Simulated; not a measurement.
# Hg2Pb2Ba2, r2SCAN: a self-consistent calculation at fixed positions

Program: an electronic-structure code (development build), plane waves with its own PAW datasets. The cell is a known structure type with other elements put in, at an estimated volume. It was generated, and needn't be a real material.

## Input

Lengths are in Å, energies in eV and positions fractional. Keys for the starting density, mixing and convergence are left out.

```yaml
crystal:
  lattice:
    - [4.950385, 0.0, 0.0]
    - [-2.475192, 4.287161, 0.0]
    - [0.0, 0.0, 10.024503]
  atoms:
    - { symbol: Hg, position: [0.3333, 0.6667, 0.75] }
    - { symbol: Hg, position: [0.6666, 0.3333, 0.25] }
    - { symbol: Pb, position: [0.3333, 0.6667, 0.25] }
    - { symbol: Pb, position: [0.6666, 0.3333, 0.75] }
    - { symbol: Ba, position: [0.0, 0.0, 0.0] }
    - { symbol: Ba, position: [0.0, 0.0, 0.5] }
kpoints:
  mp_grid: { grid: [4, 4, 2], shift: [0.0, 0.0, 0.5] }
magnetization:
  spin_polarized: false
scf:
  occupations: { method: fermi_dirac }
  lower_state_search: "off"
hamiltonian:
  pseudopotentials: { kind: paw }
  xc: r2scan
basis:
  ecutwfc: 500
```

## Result

- Free energy: -63429.9269 eV per cell, -10571.6545 eV per atom (its zero depends on the PAW datasets)
- Energy extrapolated to zero smearing: -63429.9025 eV per cell
- Valence electrons: 88
- k-points at the start of the run: 7
- Spin: not polarised

Electrons near each atom are the smooth valence density's integral over a sphere (radii in Å: Hg 1.40, Pb 1.40, Ba 1.40). The spheres may overlap, only waves up to 11 Å⁻¹ are summed, and the values aren't ionic charges.

| Atom | Electrons |
|---|---|
| Hg 1 | 18.66 |
| Hg 2 | 18.66 |
| Pb 3 | 12.16 |
| Pb 4 | 12.16 |
| Ba 5 | 7.32 |
| Ba 6 | 7.32 |

Long-wave Fourier components of the smooth valence density, as the integral over the cell of the density times exp(-iG·r), in electrons:

| h k l | d, Å | Re | Im |
|---|---|---|---|
| 0 0 2 | 5.012 | -42.6 | 0.00 |
| 0 1 0 | 4.287 | -14.8 | 0.00 |
| 1 0 0 | 4.287 | -14.8 | -0.01 |
| 1 -1 0 | 4.287 | -14.8 | -0.01 |
| 0 1 1 | 3.942 | -9.45 | 0.00 |
| 0 1 -1 | 3.942 | 9.45 | 0.00 |
| 1 0 1 | 3.942 | 9.45 | 0.00 |
| 1 0 -1 | 3.942 | -9.45 | 0.00 |
| 1 -1 1 | 3.942 | -9.45 | 0.00 |
| 1 -1 -1 | 3.942 | 9.45 | 0.00 |
| 0 1 2 | 3.258 | 29.3 | 0.00 |
| 0 1 -2 | 3.258 | 29.3 | 0.00 |
| 1 0 2 | 3.258 | 29.3 | 0.01 |
| 1 0 -2 | 3.258 | 29.3 | 0.01 |

This state isn't known to be the ground state.
